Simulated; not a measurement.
# Na2Pb2As2, r2SCAN0: a self-consistent calculation at fixed positions

Program: an electronic-structure code (development build), plane waves with its own PAW datasets. The cell is a known structure type with other elements put in, at an estimated volume. It was generated, and needn't be a real material.

## Input

Lengths are in Å, energies in eV and positions fractional. Keys for the starting density, mixing and convergence are left out.

```yaml
crystal:
  lattice:
    - [4.34157, 0.0, 0.0]
    - [-2.170785, 3.759913, 0.0]
    - [0.0, 0.0, 10.169729]
  atoms:
    - { symbol: Na, position: [0.0, 0.0, 0.0] }
    - { symbol: Na, position: [0.0, 0.0, 0.5] }
    - { symbol: Pb, position: [0.3333, 0.6667, 0.75] }
    - { symbol: Pb, position: [0.6666, 0.3333, 0.25] }
    - { symbol: As, position: [0.3333, 0.6667, 0.25] }
    - { symbol: As, position: [0.6666, 0.3333, 0.75] }
kpoints:
  mp_grid: { grid: [3, 3, 1], shift: [0, 0, 0] }
magnetization:
  spin_polarized: false
scf:
  occupations: { method: gaussian, width: 0.0206 }
hamiltonian:
  pseudopotentials: { kind: paw }
  xc: r2scan0
basis:
  ecutwfc: 500
```

## Result

The hybrid ran on the mesh above. Its free energy and density were then corrected to a 5×5×2 mesh, by adding the change that an r2SCAN run showed between the two meshes.

- Free energy: -36538.9818 eV per cell, -6089.8303 eV per atom (its zero depends on the PAW datasets)
- Valence electrons: 76
- k-points at the start of the run: 4
- Spin: not polarised

Electrons near each atom are the smooth valence density's integral over a sphere (radii in Å: Na 1.40, Pb 1.40, As 1.40). The spheres may overlap, only waves up to 11 Å⁻¹ are summed, and the values aren't ionic charges.

| Atom | Electrons |
|---|---|
| Na 1 | 8.15 |
| Na 2 | 8.15 |
| Pb 3 | 12.33 |
| Pb 4 | 12.33 |
| As 5 | 14.25 |
| As 6 | 14.25 |

Long-wave Fourier components of the smooth valence density, as its integral over the cell times exp(-iG·r), in electrons:

| h k l | d, Å | Re | Im |
|---|---|---|---|
| 0 0 2 | 5.085 | -32.0 | 0.00 |
| 0 1 0 | 3.760 | -6.37 | 0.00 |
| 1 0 0 | 3.760 | -6.38 | -0.01 |
| 1 -1 0 | 3.760 | -6.38 | -0.01 |
| 0 1 1 | 3.527 | 4.09 | 0.00 |
| 0 1 -1 | 3.527 | -4.09 | 0.00 |
| 1 0 1 | 3.527 | -4.09 | 0.00 |
| 1 0 -1 | 3.527 | 4.09 | 0.00 |
| 1 -1 1 | 3.527 | 4.09 | 0.00 |
| 1 -1 -1 | 3.527 | -4.09 | 0.00 |
| 0 1 2 | 3.023 | 30.9 | 0.00 |
| 0 1 -2 | 3.023 | 30.9 | 0.00 |
| 1 0 2 | 3.023 | 30.9 | 0.01 |
| 1 0 -2 | 3.023 | 30.9 | 0.01 |

This state isn't known to be the ground state.
